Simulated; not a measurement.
# Pd2Cd4, PBE: a self-consistent calculation at fixed positions

Program: an electronic-structure code (development build), plane waves with its own PAW datasets. The cell is a known structure type with other elements put in, then strained and with its atoms displaced. It was generated, and needn't be a real material.

## Input

Lengths are in Å, energies in eV and positions fractional. Keys for the starting density, mixing and convergence are left out.

```yaml
crystal:
  lattice:
    - [0.009121, -0.283206, 5.244362]
    - [3.403925, -3.343896, 2.801359]
    - [3.325905, 3.274996, -2.790178]
  atoms:
    - { symbol: Pd, position: [0.264282, 0.01756, 0.989358] }
    - { symbol: Pd, position: [0.764936, 0.001697, 0.985315] }
    - { symbol: Cd, position: [0.667292, 0.496921, 0.827967] }
    - { symbol: Cd, position: [0.157333, 0.172448, 0.497477] }
    - { symbol: Cd, position: [0.283184, 0.501798, 0.136981] }
    - { symbol: Cd, position: [0.823851, 0.855859, 0.492574] }
kpoints:
  mp_grid: { grid: [5, 4, 4], shift: [0.5, 0.5, 0.5] }
magnetization:
  spin_polarized: false
scf:
  occupations: { method: fermi_dirac }
  lower_state_search: "off"
hamiltonian:
  pseudopotentials: { kind: paw }
  xc: pbe
basis:
  ecutwfc: 420
```

## Result

- Free energy: -46964.2473 eV per cell, -7827.3746 eV per atom (its zero depends on the PAW datasets)
- Energy extrapolated to zero smearing: -46964.2233 eV per cell
- Valence electrons: 116
- k-points at the start of the run: 40
- Spin: not polarised

Electrons near each atom are the smooth valence density's integral over a sphere (radii in Å: Pd 1.40, Cd 1.40). The spheres may overlap, only waves up to 11 Å⁻¹ are summed, and the values aren't ionic charges.

| Atom | Electrons |
|---|---|
| Pd 1 | 17.56 |
| Pd 2 | 17.55 |
| Cd 3 | 18.83 |
| Cd 4 | 18.83 |
| Cd 5 | 18.87 |
| Cd 6 | 18.84 |

Long-wave Fourier components of the smooth valence density, as its integral over the cell times exp(-iG·r), in electrons:

| h k l | d, Å | Re | Im |
|---|---|---|---|
| 0 1 0 | 4.650 | 14.5 | -3.55 |
| 0 0 1 | 4.554 | 15.0 | 3.37 |
| 1 1 -1 | 4.255 | -4.77 | -1.52 |
| 1 1 0 | 4.128 | -4.17 | 2.51 |
| 1 0 -1 | 4.122 | 2.24 | 0.30 |
| 1 0 0 | 3.823 | 4.60 | -0.80 |
| 0 1 1 | 3.364 | -5.87 | -0.45 |
| 0 1 -1 | 3.153 | -7.38 | 0.17 |
| 1 2 0 | 2.659 | -35.6 | 1.80 |
| 1 2 -1 | 2.634 | 35.5 | -2.39 |
| 1 0 -2 | 2.619 | 37.5 | -1.76 |
| 2 1 -1 | 2.611 | 27.8 | 11.3 |
| 1 1 -2 | 2.597 | -34.7 | 2.54 |
| 1 -1 -1 | 2.540 | -35.9 | -3.47 |

This state isn't known to be the ground state.
